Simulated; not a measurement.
# SnTiO3, PBE with spin-orbit coupling: a self-consistent calculation at fixed positions

Program: an electronic-structure code (development build), plane waves with its own PAW datasets. The cell is a known structure type with other elements put in, at an estimated volume. It was generated, and needn't be a real material.

## Input

Lengths are in Å, energies in eV and positions fractional. Keys for the starting density, mixing and convergence are left out.

```yaml
crystal:
  lattice:
    - [3.74054726, 0.0, 0.0]
    - [0.0, 3.74054726, 0.0]
    - [0.0, 0.0, 3.74054726]
  atoms:
    - { symbol: Sn, position: [0.5, 0.5, 0.5] }
    - { symbol: Ti, position: [0.0, 0.0, 0.0], spin: 1, spin_axis: [0.0, 0.0, 1.0] }
    - { symbol: O, position: [0.5, 0.0, 0.0] }
    - { symbol: O, position: [0.0, 0.5, 0.0] }
    - { symbol: O, position: [0.0, 0.0, 0.5] }
kpoints:
  mp_grid: { grid: [5, 5, 5], shift: [0.0, 0.0, 0.0] }
magnetization:
  noncollinear: true
  spin_orbit: true
scf:
  occupations: { method: fermi_dirac }
hamiltonian:
  pseudopotentials: { kind: paw_fr }
  xc: pbe
basis:
  ecutwfc: 420
```

## Result

- Free energy: -10230.9006 eV per cell, -2046.1801 eV per atom (its zero depends on the PAW datasets)
- Energy extrapolated to zero smearing: -10230.9003 eV per cell
- Valence electrons: 44
- k-points at the start of the run: 18
- Spin: spinor wavefunctions, with every site's spin moment under 0.01 μB

Electrons near each atom are the smooth valence density's integral over a sphere (radii in Å: Sn 1.40, Ti 1.40, O 0.95). The spheres may overlap, only waves up to 11 Å⁻¹ are summed, and the values aren't ionic charges.

| Atom | Electrons |
|---|---|
| Sn 1 | 12.04 |
| Ti 2 | 12.98 |
| O 3 | 5.81 |
| O 4 | 5.81 |
| O 5 | 5.81 |

Long-wave Fourier components of the smooth valence density, as the integral over the cell of the density times exp(-iG·r), in electrons:

| h k l | d, Å | Re | Im |
|---|---|---|---|
| 0 0 1 | 3.740 | 3.88 | 0.00 |
| 0 1 0 | 3.740 | 3.88 | 0.00 |
| 1 0 0 | 3.740 | 3.88 | 0.00 |
| 0 1 1 | 2.645 | 9.61 | 0.00 |
| 0 1 -1 | 2.645 | 9.61 | 0.00 |
| 1 0 1 | 2.645 | 9.61 | 0.00 |
| 1 0 -1 | 2.645 | 9.61 | 0.00 |
| 1 1 0 | 2.645 | 9.61 | 0.00 |
| 1 -1 0 | 2.645 | 9.61 | 0.00 |
| 1 1 1 | 2.160 | -10.7 | 0.00 |
| 1 1 -1 | 2.160 | -10.7 | 0.00 |
| 1 -1 1 | 2.160 | -10.7 | 0.00 |
| 1 -1 -1 | 2.160 | -10.7 | 0.00 |
| 0 0 2 | 1.870 | 17.5 | 0.00 |

This state isn't known to be the ground state.
